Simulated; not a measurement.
# TlHgBa2, a composed functional: a self-consistent calculation at fixed positions

Program: an electronic-structure code (development build), plane waves with its own PAW datasets. The cell is a known structure type with other elements put in, then strained and with its atoms displaced. It was generated, and needn't be a real material.

## Input

Lengths are in Å, energies in eV and positions fractional. Keys for the starting density, mixing and convergence are left out.

```yaml
crystal:
  lattice:
    - [2.286291, 3.791927, 0.009534]
    - [-2.208587, 3.747065, -0.009367]
    - [0.007675, -2.512825, 7.748827]
  atoms:
    - { symbol: Tl, position: [0.443645, 0.551353, 0.49311] }
    - { symbol: Hg, position: [0.963612, 0.035978, 0.983859] }
    - { symbol: Ba, position: [0.244048, 0.196259, 0.791099] }
    - { symbol: Ba, position: [0.680217, 0.763037, 0.169881] }
kpoints:
  mp_grid: { grid: [5, 5, 3], shift: [0.0, 0.0, 0.0] }
magnetization:
  spin_polarized: false
scf:
  occupations: { method: tetrahedron }
  lower_state_search: "off"
hamiltonian:
  pseudopotentials: { kind: paw }
  xc: { exchange: r2scan, correlation: pbe }
basis:
  ecutwfc: 500
```

## Result

- Free energy: -37208.5349 eV per cell, -9302.1337 eV per atom (its zero depends on the PAW datasets)
- Valence electrons: 53
- k-points at the start of the run: 38
- Spin: not polarised

Electrons near each atom are the smooth valence density's integral over a sphere (radii in Å: Tl 1.40, Hg 1.40, Ba 1.40). The spheres may overlap, only waves up to 11 Å⁻¹ are summed, and the values aren't ionic charges.

| Atom | Electrons |
|---|---|
| Tl 1 | 11.30 |
| Hg 2 | 18.96 |
| Ba 3 | 7.57 |
| Ba 4 | 7.52 |

Long-wave Fourier components of the smooth valence density, as its integral over the cell times exp(-iG·r), in electrons:

| h k l | d, Å | Re | Im |
|---|---|---|---|
| 0 0 1 | 7.749 | 12.8 | 2.13 |
| 0 0 2 | 3.874 | 16.2 | 1.98 |
| 1 0 0 | 3.846 | 4.42 | -0.13 |
| 0 1 0 | 3.771 | 8.12 | -0.33 |
| 1 1 -1 | 3.720 | 2.58 | -2.22 |
| 1 0 -1 | 3.685 | 13.2 | 3.34 |
| 0 1 -1 | 3.642 | 13.7 | -7.65 |
| 1 1 0 | 3.585 | 14.1 | -2.92 |
| 1 0 1 | 3.247 | 25.5 | 9.45 |
| 0 1 1 | 3.185 | 27.2 | -1.89 |
| 1 1 -2 | 3.162 | 25.3 | -2.40 |
| 1 0 -2 | 2.975 | 2.29 | -1.48 |
| 0 1 -2 | 2.965 | -0.42 | -1.80 |
| 1 1 1 | 2.928 | 3.42 | -0.30 |

This state isn't known to be the ground state.
